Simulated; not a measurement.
# Fe2Ir4, PBE: a self-consistent calculation at fixed positions

Program: an electronic-structure code (development build), plane waves with its own PAW datasets. The cell is a known structure type with other elements put in, at an estimated volume. It was generated, and needn't be a real material.

## Input

Lengths are in Å, energies in eV and positions fractional. Keys for the starting density, mixing and convergence are left out.

```yaml
crystal:
  lattice:
    - [0.0, 3.475508, 3.475508]
    - [3.475508, 0.0, 3.475508]
    - [3.475508, 3.475508, 0.0]
  atoms:
    - { symbol: Fe, position: [0.0, 0.0, 0.0] }
    - { symbol: Fe, position: [0.25, 0.25, 0.25] }
    - { symbol: Ir, position: [0.625, 0.625, 0.625] }
    - { symbol: Ir, position: [0.125, 0.625, 0.625] }
    - { symbol: Ir, position: [0.625, 0.625, 0.125] }
    - { symbol: Ir, position: [0.625, 0.125, 0.625] }
kpoints:
  mp_grid: { grid: [5, 5, 5], shift: [0.0, 0.0, 0.0] }
magnetization:
  spin_polarized: false
scf:
  occupations: { method: gaussian, width: 0.1393 }
  lower_state_search: "off"
hamiltonian:
  pseudopotentials: { kind: paw }
  xc: pbe
basis:
  ecutwfc: 420
```

## Result

- Free energy: -56696.3766 eV per cell, -9449.3961 eV per atom (its zero depends on the PAW datasets)
- Energy extrapolated to zero smearing: -56696.3076 eV per cell
- Valence electrons: 100
- k-points at the start of the run: 10
- Spin: not polarised

Electrons near each atom are the smooth valence density's integral over a sphere (radii in Å: Fe 1.40, Ir 1.40). The spheres may overlap, only waves up to 11 Å⁻¹ are summed, and the values aren't ionic charges.

| Atom | Electrons |
|---|---|
| Fe 1 | 15.43 |
| Fe 2 | 15.43 |
| Ir 3 | 16.62 |
| Ir 4 | 16.62 |
| Ir 5 | 16.62 |
| Ir 6 | 16.62 |

Long-wave Fourier components of the smooth valence density, as its integral over the cell times exp(-iG·r), in electrons:

| h k l | d, Å | Re | Im |
|---|---|---|---|
| 0 1 0 | 4.013 | -4.45 | 4.45 |
| 1 0 0 | 4.013 | -4.45 | 4.45 |
| 0 0 1 | 4.013 | -4.45 | 4.45 |
| 1 1 1 | 4.013 | -4.45 | -4.45 |
| 1 -1 0 | 2.458 | 19.9 | 0.00 |
| 0 1 -1 | 2.458 | 19.9 | 0.00 |
| 1 0 -1 | 2.458 | 19.9 | 0.00 |
| 1 2 1 | 2.458 | 19.9 | 0.00 |
| 2 1 1 | 2.458 | 19.9 | 0.00 |
| 1 1 2 | 2.458 | 19.9 | 0.00 |
| 1 2 0 | 2.096 | 17.5 | 17.5 |
| 2 1 0 | 2.096 | 17.5 | 17.5 |
| 0 2 1 | 2.096 | 17.5 | 17.5 |
| 1 1 -1 | 2.096 | 17.5 | -17.5 |

This state isn't known to be the ground state.
